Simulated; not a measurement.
# Cs2C2, r2SCAN: a self-consistent calculation at fixed positions

Program: an electronic-structure code (development build), plane waves with its own PAW datasets. The cell is a known structure type with other elements put in, at an estimated volume. It was generated, and needn't be a real material.

## Input

Lengths are in Å, energies in eV and positions fractional. Keys for the starting density, mixing and convergence are left out.

```yaml
crystal:
  lattice:
    - [-2.601772, 3.975166, 3.345109]
    - [5.203545, 0.0, 0.0]
    - [2.601772, 3.975166, -3.345109]
  atoms:
    - { symbol: Cs, position: [0.2446, 0.0, 0.2446] }
    - { symbol: Cs, position: [0.7554, 0.0, 0.7554] }
    - { symbol: C, position: [0.3886, 0.3886, 0.6114] }
    - { symbol: C, position: [0.6114, 0.6114, 0.3886] }
kpoints:
  mp_grid: { grid: [4, 5, 4], shift: [0.0, 0.0, 0.0] }
magnetization:
  spin_polarized: false
scf:
  occupations: { method: fermi_dirac }
  lower_state_search: "off"
hamiltonian:
  pseudopotentials: { kind: paw }
  xc: r2scan
basis:
  ecutwfc: 500
```

## Result

- Free energy: -11873.1015 eV per cell, -2968.2754 eV per atom (its zero depends on the PAW datasets)
- Energy extrapolated to zero smearing: -11873.1015 eV per cell
- Valence electrons: 26
- k-points at the start of the run: 27
- Spin: not polarised

Electrons near each atom are the smooth valence density's integral over a sphere (radii in Å: Cs 1.40, C 1.06). The spheres may overlap, only waves up to 11 Å⁻¹ are summed, and the values aren't ionic charges.

| Atom | Electrons |
|---|---|
| Cs 1 | 6.70 |
| Cs 2 | 6.70 |
| C 3 | 3.66 |
| C 4 | 3.66 |

Long-wave Fourier components of the smooth valence density, as its integral over the cell times exp(-iG·r), in electrons:

| h k l | d, Å | Re | Im |
|---|---|---|---|
| 0 0 1 | 5.119 | -4.95 | 0.00 |
| 1 0 0 | 5.119 | -4.95 | 0.00 |
| 0 1 1 | 4.354 | 6.96 | 0.00 |
| 1 -1 0 | 4.354 | 6.96 | 0.00 |
| 0 1 0 | 4.107 | 4.99 | 0.00 |
| 1 -1 -1 | 4.107 | 4.99 | 0.00 |
| 1 0 1 | 3.975 | -3.13 | 0.00 |
| 1 0 -1 | 3.345 | 8.02 | 0.00 |
| 0 1 2 | 2.857 | -8.60 | 0.00 |
| 1 1 1 | 2.857 | -8.60 | 0.00 |
| 1 -1 1 | 2.857 | -8.60 | 0.00 |
| 2 -1 0 | 2.857 | -8.60 | 0.00 |
| 0 1 -1 | 2.653 | 0.65 | 0.00 |
| 1 1 0 | 2.653 | 0.65 | 0.00 |

This state isn't known to be the ground state.
